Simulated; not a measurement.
# OsKSr2O2, a composed functional: a self-consistent calculation at fixed positions

Program: an electronic-structure code (development build), plane waves with its own PAW datasets. The cell is a known structure type with other elements put in, at an estimated volume. It was generated, and needn't be a real material.

## Input

Lengths are in Å, energies in eV and positions fractional. Keys for the starting density, mixing and convergence are left out.

```yaml
crystal:
  lattice:
    - [0.0, 4.59016679, 0.0]
    - [4.59016679, 0.0, 0.0]
    - [2.2950834, 2.2950834, -5.77669321]
  atoms:
    - { symbol: Os, position: [0.0, 0.0, 0.0] }
    - { symbol: K, position: [0.581, 0.581, 0.838] }
    - { symbol: Sr, position: [0.266, 0.766, 0.468] }
    - { symbol: Sr, position: [0.766, 0.266, 0.468] }
    - { symbol: O, position: [0.833, 0.833, 0.334] }
    - { symbol: O, position: [0.159, 0.159, 0.682] }
kpoints:
  mp_grid: { grid: [4, 4, 3], shift: [0.0, 0.0, 0.5] }
magnetization:
  spin_polarized: false
scf:
  occupations: { method: fermi_dirac, width: 0.0676 }
  lower_state_search: "off"
hamiltonian:
  pseudopotentials: { kind: paw }
  xc: { exchange: slater, correlation: pbe }
basis:
  ecutwfc: 420
```

## Result

- Free energy: -20402.3125 eV per cell, -3400.3854 eV per atom (its zero depends on the PAW datasets)
- Energy extrapolated to zero smearing: -20402.2725 eV per cell
- Valence electrons: 57
- k-points at the start of the run: 17
- Spin: not polarised

Electrons near each atom are the smooth valence density's integral over a sphere (radii in Å: Os 1.40, K 1.40, Sr 1.40, O 0.95). The spheres may overlap, only waves up to 11 Å⁻¹ are summed, and the values aren't ionic charges.

| Atom | Electrons |
|---|---|
| Os 1 | 15.11 |
| K 2 | 7.92 |
| Sr 3 | 8.23 |
| Sr 4 | 8.23 |
| O 5 | 5.70 |
| O 6 | 5.67 |

Long-wave Fourier components of the smooth valence density, as its integral over the cell times exp(-iG·r), in electrons:

| h k l | d, Å | Re | Im |
|---|---|---|---|
| 0 0 1 | 5.777 | -2.56 | 3.34 |
| 0 1 0 | 4.266 | 11.7 | 3.29 |
| 0 1 1 | 4.266 | 11.7 | -3.29 |
| 1 0 0 | 4.266 | 11.7 | 3.29 |
| 1 0 1 | 4.266 | 11.7 | -3.29 |
| 1 1 1 | 3.246 | 14.1 | 0.00 |
| 1 -1 0 | 3.246 | 14.1 | 0.00 |
| 0 1 2 | 2.950 | -0.06 | -4.20 |
| 0 1 -1 | 2.950 | -0.06 | 4.20 |
| 1 0 2 | 2.950 | -0.06 | -4.20 |
| 1 0 -1 | 2.950 | -0.06 | 4.20 |
| 0 0 2 | 2.888 | 10.2 | 8.22 |
| 1 1 0 | 2.830 | 15.3 | -5.91 |
| 1 1 2 | 2.830 | 15.3 | 5.91 |

This state isn't known to be the ground state.
